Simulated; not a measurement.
# Cd2Sn2Na4S8, a composed functional: a self-consistent calculation at fixed positions

Program: an electronic-structure code (development build), plane waves with its own PAW datasets. The cell is a slab in vacuum. It was generated, and needn't be a real material.

## Input

Lengths are in Å, energies in eV and positions fractional. Keys for the starting density, mixing and convergence are left out.

```yaml
crystal:
  lattice:
    - [6.648653, 0.0, 0.0]
    - [-0.171667, -6.624174, 0.0]
    - [0.0, 0.0, 26.01801776]
  atoms:
    - { symbol: Cd, position: [0.092843, 0.557612, 0.35676975] }
    - { symbol: Cd, position: [0.628825, 0.978539, 0.53728234] }
    - { symbol: Sn, position: [0.593927, 0.531607, 0.43426955] }
    - { symbol: Sn, position: [0.132006, 0.051698, 0.62262062] }
    - { symbol: Na, position: [0.107682, 0.01738, 0.43451882] }
    - { symbol: Na, position: [0.587119, 0.558536, 0.60613982] }
    - { symbol: Na, position: [0.547476, 0.077251, 0.32669668] }
    - { symbol: Na, position: [0.162086, 0.59115, 0.52712717] }
    - { symbol: S, position: [0.842475, 0.786511, 0.39473908] }
    - { symbol: S, position: [0.327901, 0.230998, 0.58222678] }
    - { symbol: S, position: [0.371653, 0.365538, 0.39056109] }
    - { symbol: S, position: [0.842254, 0.813821, 0.56729763] }
    - { symbol: S, position: [0.843132, 0.28935, 0.49527303] }
    - { symbol: S, position: [0.376479, 0.775927, 0.67330332] }
    - { symbol: S, position: [0.402681, 0.809541, 0.47983672] }
    - { symbol: S, position: [0.933962, 0.286939, 0.67002665] }
kpoints:
  mp_grid: { grid: [3, 3, 1], shift: [0.0, 0.0, 0.0] }
magnetization:
  spin_polarized: false
scf:
  occupations: { method: fermi_dirac }
  lower_state_search: "off"
hamiltonian:
  pseudopotentials: { kind: paw }
  xc:
    exchange: { pbe: { weight: 1.0, kappa: 1.105, mu: 0.1727 } }
    correlation: pbe
efield:
  axis: 3
  dipole_correction: true
  amplitude: 0.2
basis:
  ecutwfc: 420
```

## Result

- Free energy: -41491.2432 eV per cell, -2593.2027 eV per atom (its zero depends on the PAW datasets)
- Energy extrapolated to zero smearing: -41491.0460 eV per cell
- Valence electrons: 152
- k-points at the start of the run: 5
- Spin: not polarised

Electrons near each atom are the smooth valence density's integral over a sphere (radii in Å: Cd 1.40, Sn 1.40, Na 1.40, S 1.32). The spheres may overlap, only waves up to 11 Å⁻¹ are summed, and the values aren't ionic charges.

| Atom | Electrons |
|---|---|
| Cd 1 | 18.72 |
| Cd 2 | 19.24 |
| Sn 3 | 12.36 |
| Sn 4 | 12.50 |
| Na 5 | 8.29 |
| Na 6 | 8.29 |
| Na 7 | 8.11 |
| Na 8 | 8.32 |
| S 9 | 5.29 |
| S 10 | 5.63 |
| S 11 | 5.55 |
| S 12 | 5.77 |
| S 13 | 5.11 |
| S 14 | 4.95 |
| S 15 | 5.39 |
| S 16 | 5.06 |

Long-wave Fourier components of the smooth valence density, as the integral over the cell of the density times exp(-iG·r), in electrons:

| h k l | d, Å | Re | Im |
|---|---|---|---|
| 0 0 1 | 26.018 | -120 | -3.75 |
| 0 0 2 | 13.009 | 48.1 | 3.00 |
| 0 0 3 | 8.673 | 12.1 | 3.56 |
| 1 0 0 | 6.646 | -3.71 | -4.26 |
| 0 1 0 | 6.624 | 1.91 | 10.8 |
| 0 0 4 | 6.505 | -29.5 | -12.4 |
| 1 0 1 | 6.440 | 4.30 | -3.20 |
| 1 0 -1 | 6.440 | 7.24 | 2.12 |
| 0 1 1 | 6.419 | 0.08 | 6.41 |
| 0 1 -1 | 6.419 | -6.76 | -27.2 |
| 1 0 2 | 5.919 | -7.23 | 16.8 |
| 1 0 -2 | 5.919 | -14.2 | 4.94 |
| 0 1 2 | 5.903 | 2.04 | -17.0 |
| 0 1 -2 | 5.903 | 12.7 | 34.7 |

This state isn't known to be the ground state.
